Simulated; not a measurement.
# Mo2O4, r2SCAN: a self-consistent calculation at fixed positions

Program: an electronic-structure code (development build), plane waves with its own PAW datasets. The cell is a known structure type with other elements put in, at an estimated volume. It was generated, and needn't be a real material.

## Input

Lengths are in Å, energies in eV and positions fractional. Keys for the starting density, mixing and convergence are left out.

```yaml
crystal:
  lattice:
    - [4.60657308, 0.0, 0.0]
    - [0.0, 4.60657308, 0.0]
    - [0.0, 0.0, 3.02813854]
  atoms:
    - { symbol: Mo, position: [0.0, 0.0, 0.0], spin: 2.0 }
    - { symbol: Mo, position: [0.5, 0.5, 0.5], spin: 2.0 }
    - { symbol: O, position: [0.304, 0.304, 0.0] }
    - { symbol: O, position: [0.696, 0.696, 0.0] }
    - { symbol: O, position: [0.804, 0.196, 0.5] }
    - { symbol: O, position: [0.196, 0.804, 0.5] }
kpoints:
  mp_grid: { grid: [4, 4, 6], shift: [0.5, 0.5, 0.5] }
magnetization:
  spin_polarized: true
scf:
  occupations: { method: fermi_dirac }
hamiltonian:
  pseudopotentials: { kind: paw }
  xc: r2scan
basis:
  ecutwfc: 500
```

## Result

- Free energy: -12210.8900 eV per cell, -2035.1483 eV per atom (its zero depends on the PAW datasets)
- Energy extrapolated to zero smearing: -12210.8584 eV per cell
- Valence electrons: 52
- k-points at the start of the run: 9
- Spin: collinear
- Total spin moment of the cell: about 4.0 μB

Electrons near each atom are the smooth valence density's integral over a sphere (radii in Å: Mo 1.40, O 0.95). The spheres may overlap, only waves up to 11 Å⁻¹ are summed, and the values aren't ionic charges. The spin moments are the program's own, from other spheres that don't overlap.

| Atom | Electrons | Spin moment, μB |
|---|---|---|
| Mo 1 | 13.38 | 1.13 |
| Mo 2 | 13.38 | 1.13 |
| O 3 | 5.88 | 0.04 |
| O 4 | 5.88 | 0.04 |
| O 5 | 5.88 | 0.04 |
| O 6 | 5.88 | 0.04 |

Long-wave Fourier components of the smooth valence density, as its integral over the cell times exp(-iG·r), in electrons:

| h k l | d, Å | Re | Im |
|---|---|---|---|
| 1 1 0 | 3.257 | 18.4 | 0.00 |
| 1 -1 0 | 3.257 | 18.4 | 0.00 |
| 0 1 1 | 2.530 | 7.26 | 0.00 |
| 0 1 -1 | 2.530 | 7.26 | 0.00 |
| 1 0 1 | 2.530 | 7.26 | 0.00 |
| 1 0 -1 | 2.530 | 7.26 | 0.00 |
| 0 2 0 | 2.303 | -0.11 | 0.00 |
| 2 0 0 | 2.303 | -0.11 | 0.00 |
| 1 1 1 | 2.218 | -12.3 | 0.00 |
| 1 1 -1 | 2.218 | -12.3 | 0.00 |
| 1 -1 1 | 2.218 | 12.3 | 0.00 |
| 1 -1 -1 | 2.218 | 12.3 | 0.00 |
| 1 2 0 | 2.060 | 7.60 | 0.00 |
| 1 -2 0 | 2.060 | -7.60 | 0.00 |

This state isn't known to be the ground state.
